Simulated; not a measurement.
# O2S4, a composed functional: a self-consistent calculation at fixed positions

Program: an electronic-structure code (development build), plane waves with its own PAW datasets. The cell is a known structure type with other elements put in, at an estimated volume. It was generated, and needn't be a real material.

## Input

Lengths are in Å, energies in eV and positions fractional. Keys for the starting density, mixing and convergence are left out.

```yaml
crystal:
  lattice:
    - [4.373991, 0.0, 0.0]
    - [0.0, 5.338423, 0.0]
    - [0.0, 0.0, 3.332602]
  atoms:
    - { symbol: O, position: [0.0, 0.0, 0.0] }
    - { symbol: O, position: [0.5, 0.5, 0.5] }
    - { symbol: S, position: [0.2004, 0.3787, 0.0] }
    - { symbol: S, position: [0.7996, 0.6213, 0.0] }
    - { symbol: S, position: [0.7004, 0.1213, 0.5] }
    - { symbol: S, position: [0.2996, 0.8787, 0.5] }
kpoints:
  mp_grid: { grid: [4, 4, 5], shift: [0.0, 0.0, 0.5] }
magnetization:
  spin_polarized: false
scf:
  occupations: { method: gaussian, width: 0.0295 }
  lower_state_search: "off"
hamiltonian:
  pseudopotentials: { kind: paw }
  xc: { exchange: r2scan, correlation: pbe }
basis:
  ecutwfc: 500
```

## Result

- Free energy: -4746.8232 eV per cell, -791.1372 eV per atom (its zero depends on the PAW datasets)
- Energy extrapolated to zero smearing: -4746.8223 eV per cell
- Valence electrons: 36
- k-points at the start of the run: 27
- Spin: not polarised

Electrons near each atom are the smooth valence density's integral over a sphere (radii in Å: O 0.95, S 1.32). The spheres may overlap, only waves up to 11 Å⁻¹ are summed, and the values aren't ionic charges.

| Atom | Electrons |
|---|---|
| O 1 | 5.49 |
| O 2 | 5.49 |
| S 3 | 5.18 |
| S 4 | 5.18 |
| S 5 | 5.18 |
| S 6 | 5.18 |

Long-wave Fourier components of the smooth valence density, as its integral over the cell times exp(-iG·r), in electrons:

| h k l | d, Å | Re | Im |
|---|---|---|---|
| 1 1 0 | 3.383 | 6.57 | 0.00 |
| 1 -1 0 | 3.383 | 6.57 | 0.00 |
| 0 1 1 | 2.827 | 2.00 | 0.00 |
| 0 1 -1 | 2.827 | 2.00 | 0.00 |
| 0 2 0 | 2.669 | 8.47 | 0.00 |
| 1 0 1 | 2.651 | 10.4 | 0.00 |
| 1 0 -1 | 2.651 | 10.4 | 0.00 |
| 1 1 1 | 2.374 | -3.82 | 0.00 |
| 1 1 -1 | 2.374 | -3.82 | 0.00 |
| 1 -1 1 | 2.374 | 3.82 | 0.00 |
| 1 -1 -1 | 2.374 | 3.82 | 0.00 |
| 1 2 0 | 2.279 | 4.99 | 0.00 |
| 1 -2 0 | 2.279 | -4.99 | 0.00 |
| 2 0 0 | 2.187 | 2.90 | 0.00 |

This state isn't known to be the ground state.
